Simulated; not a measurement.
# Au4Pt4Hg4, a composed functional: a self-consistent calculation at fixed positions

Program: an electronic-structure code (development build), plane waves with its own PAW datasets. The cell is a known structure type with other elements put in, then strained and with its atoms displaced. It was generated, and needn't be a real material.

## Input

Lengths are in Å, energies in eV and positions fractional. Keys for the starting density, mixing and convergence are left out.

```yaml
crystal:
  lattice:
    - [2.124142, 3.658359, -0.014751]
    - [-2.101656, 3.645377, -0.00709]
    - [-0.027235, -0.044829, 15.107095]
  atoms:
    - { symbol: Au, position: [0.346935, 0.319128, 0.143658] }
    - { symbol: Au, position: [0.672798, 0.687317, 0.642841] }
    - { symbol: Au, position: [0.337133, 0.33965, 0.353153] }
    - { symbol: Au, position: [0.661567, 0.679354, 0.8542] }
    - { symbol: Pt, position: [0.990062, 0.99379, 0.997072] }
    - { symbol: Pt, position: [0.011866, 0.989355, 0.50122] }
    - { symbol: Hg, position: [0.310871, 0.360635, 0.607839] }
    - { symbol: Hg, position: [0.662052, 0.672548, 0.114907] }
    - { symbol: Hg, position: [0.319978, 0.355437, 0.888446] }
    - { symbol: Hg, position: [0.65483, 0.670344, 0.390732] }
    - { symbol: Pt, position: [0.987247, 0.020153, 0.250964] }
    - { symbol: Pt, position: [0.006193, 0.00214, 0.750543] }
kpoints:
  mp_grid: { grid: [5, 5, 2], shift: [0.0, 0.0, 0.5] }
magnetization:
  spin_polarized: false
scf:
  occupations: { method: fermi_dirac }
  lower_state_search: "off"
hamiltonian:
  pseudopotentials: { kind: paw }
  xc: { exchange: b88, correlation: lyp }
basis:
  ecutwfc: 420
```

## Result

- Free energy: -158256.7052 eV per cell, -13188.0588 eV per atom (its zero depends on the PAW datasets)
- Energy extrapolated to zero smearing: -158256.6190 eV per cell
- Valence electrons: 228
- k-points at the start of the run: 25
- Spin: not polarised

Electrons near each atom are the smooth valence density's integral over a sphere (radii in Å: Au 1.40, Pt 1.40, Hg 1.40). The spheres may overlap, only waves up to 11 Å⁻¹ are summed, and the values aren't ionic charges.

| Atom | Electrons |
|---|---|
| Au 1 | 18.12 |
| Au 2 | 18.10 |
| Au 3 | 18.09 |
| Au 4 | 18.10 |
| Pt 5 | 16.74 |
| Pt 6 | 16.77 |
| Hg 7 | 18.92 |
| Hg 8 | 18.93 |
| Hg 9 | 18.91 |
| Hg 10 | 18.89 |
| Pt 11 | 16.79 |
| Pt 12 | 16.78 |

Long-wave Fourier components of the smooth valence density, as its integral over the cell times exp(-iG·r), in electrons:

| h k l | d, Å | Re | Im |
|---|---|---|---|
| 0 0 1 | 15.107 | -0.77 | -0.12 |
| 0 0 2 | 7.553 | -4.23 | 0.29 |
| 0 0 3 | 5.036 | -2.42 | 2.44 |
| 0 0 4 | 3.777 | -51.4 | -1.11 |
| 1 0 0 | 3.667 | -4.67 | -1.04 |
| 1 1 0 | 3.652 | -5.19 | 2.26 |
| 0 1 0 | 3.648 | -4.91 | 3.52 |
| 1 0 -1 | 3.569 | 1.75 | -2.42 |
| 1 0 1 | 3.559 | -3.49 | 5.98 |
| 1 1 -1 | 3.554 | -3.46 | 2.95 |
| 0 1 1 | 3.546 | -7.81 | -2.29 |
| 0 1 -1 | 3.546 | 10.2 | -1.00 |
| 1 1 1 | 3.545 | 3.78 | -0.18 |
| 1 0 -2 | 3.307 | 1.02 | -0.97 |

This state isn't known to be the ground state.
